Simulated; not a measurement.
# NdC5, r2SCAN: a self-consistent calculation at fixed positions

Program: an electronic-structure code (development build), plane waves with its own PAW datasets. The cell is a crystal's, with a point defect. It was generated, and needn't be a real material.

## Input

Lengths are in Å, energies in eV and positions fractional. Keys for the starting density, mixing and convergence are left out.

```yaml
crystal:
  lattice:
    - [4.336885, -0.070708, -0.02537]
    - [-0.070708, 4.252935, 0.03064]
    - [-0.02537, 0.03064, 4.305996]
  atoms:
    - { symbol: Nd, position: [0.014369, 0.965616, 0.004085] }
    - { symbol: C, position: [0.198177, 0.498528, 0.519572] }
    - { symbol: C, position: [0.504087, 0.162606, 0.484457] }
    - { symbol: C, position: [0.774245, 0.515527, 0.489916] }
    - { symbol: C, position: [0.504292, 0.747782, 0.49715] }
    - { symbol: C, position: [0.507887, 0.518644, 0.785055] }
kpoints:
  mp_grid: { grid: [4, 4, 4], shift: [0.5, 0.0, 0.5] }
magnetization:
  spin_polarized: false
scf:
  occupations: { method: gaussian, width: 0.0569 }
  lower_state_search: standard
hamiltonian:
  pseudopotentials: { kind: paw }
  xc: r2scan
basis:
  ecutwfc: 500
```

## Result

- Free energy: -8589.2312 eV per cell, -1431.5385 eV per atom (its zero depends on the PAW datasets)
- Energy extrapolated to zero smearing: -8589.2113 eV per cell
- Valence electrons: 34
- k-points at the start of the run: 32
- Spin: not polarised

Electrons near each atom are the smooth valence density's integral over a sphere (radii in Å: Nd 1.40, C 1.06). The spheres may overlap, only waves up to 11 Å⁻¹ are summed, and the values aren't ionic charges.

| Atom | Electrons |
|---|---|
| Nd 1 | 11.39 |
| C 2 | 3.69 |
| C 3 | 3.51 |
| C 4 | 3.85 |
| C 5 | 4.17 |
| C 6 | 3.90 |

Long-wave Fourier components of the smooth valence density, as its integral over the cell times exp(-iG·r), in electrons:

| h k l | d, Å | Re | Im |
|---|---|---|---|
| 1 0 0 | 4.335 | 1.46 | -0.43 |
| 0 0 1 | 4.306 | -1.98 | 2.41 |
| 0 1 0 | 4.251 | 1.40 | 2.97 |
| 1 -1 0 | 3.086 | 6.84 | -1.67 |
| 1 0 -1 | 3.072 | 9.26 | 1.25 |
| 0 1 1 | 3.046 | 8.85 | -1.59 |
| 1 0 1 | 3.038 | 9.66 | -2.76 |
| 0 1 -1 | 3.004 | 9.50 | 3.50 |
| 1 1 0 | 2.986 | 6.21 | 0.08 |
| 1 -1 -1 | 2.530 | 7.68 | -3.40 |
| 1 -1 1 | 2.487 | 6.28 | -0.16 |
| 1 1 1 | 2.456 | 7.46 | 2.40 |
| 1 1 -1 | 2.452 | 7.21 | -0.67 |
| 2 0 0 | 2.167 | 5.54 | -1.44 |

This state isn't known to be the ground state.
